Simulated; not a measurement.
# Ba2Te2P2F2, PBE: a self-consistent calculation at fixed positions

Program: an electronic-structure code (development build), plane waves with its own PAW datasets. The cell is a known structure type with other elements put in, then strained and with its atoms displaced. It was generated, and needn't be a real material.

## Input

Lengths are in Å, energies in eV and positions fractional. Keys for the starting density, mixing and convergence are left out.

```yaml
crystal:
  lattice:
    - [4.370802, -0.022643, -0.070479]
    - [-0.022643, 4.563826, 0.054575]
    - [-0.160369, 0.124182, 10.948081]
  atoms:
    - { symbol: Ba, position: [0.25438, 0.244734, 0.330539] }
    - { symbol: Ba, position: [0.750026, 0.745276, 0.663247] }
    - { symbol: Te, position: [0.230502, 0.750578, 0.00805] }
    - { symbol: Te, position: [0.753039, 0.240967, 0.002582] }
    - { symbol: P, position: [0.745322, 0.733114, 0.148663] }
    - { symbol: P, position: [0.262717, 0.264086, 0.855484] }
    - { symbol: F, position: [0.249555, 0.747956, 0.498807] }
    - { symbol: F, position: [0.74802, 0.255838, 0.498452] }
kpoints:
  mp_grid: { grid: [4, 4, 2], shift: [0.5, 0.5, 0.0] }
magnetization:
  spin_polarized: false
scf:
  occupations: { method: fermi_dirac }
  lower_state_search: "off"
hamiltonian:
  pseudopotentials: { kind: paw }
  xc: pbe
basis:
  ecutwfc: 420
```

## Result

- Free energy: -28991.0258 eV per cell, -3623.8782 eV per atom (its zero depends on the PAW datasets)
- Energy extrapolated to zero smearing: -28990.9366 eV per cell
- Valence electrons: 76
- k-points at the start of the run: 16
- Spin: not polarised

Electrons near each atom are the smooth valence density's integral over a sphere (radii in Å: Ba 1.40, Te 1.40, P 1.39, F 0.96). The spheres may overlap, only waves up to 11 Å⁻¹ are summed, and the values aren't ionic charges.

| Atom | Electrons |
|---|---|
| Ba 1 | 7.28 |
| Ba 2 | 7.28 |
| Te 3 | 14.08 |
| Te 4 | 14.07 |
| P 5 | 4.39 |
| P 6 | 4.34 |
| F 7 | 6.66 |
| F 8 | 6.65 |

Long-wave Fourier components of the smooth valence density, as its integral over the cell times exp(-iG·r), in electrons:

| h k l | d, Å | Re | Im |
|---|---|---|---|
| 0 0 1 | 10.942 | 13.2 | -1.38 |
| 0 0 2 | 5.471 | 30.9 | -1.74 |
| 0 1 0 | 4.563 | -0.22 | 0.00 |
| 1 0 0 | 4.369 | 1.13 | 0.07 |
| 0 1 1 | 4.246 | -3.56 | -0.52 |
| 0 1 -1 | 4.177 | 4.86 | 0.01 |
| 1 0 -1 | 4.101 | 6.43 | -0.07 |
| 1 0 1 | 4.016 | -3.14 | -0.22 |
| 0 0 3 | 3.647 | 13.7 | -1.76 |
| 0 1 2 | 3.545 | 13.5 | 0.40 |
| 1 0 -2 | 3.466 | -9.54 | 0.64 |
| 0 1 -2 | 3.465 | -12.1 | -0.09 |
| 1 0 2 | 3.364 | 12.2 | -0.05 |
| 1 -1 0 | 3.171 | -19.3 | -1.20 |

This state isn't known to be the ground state.
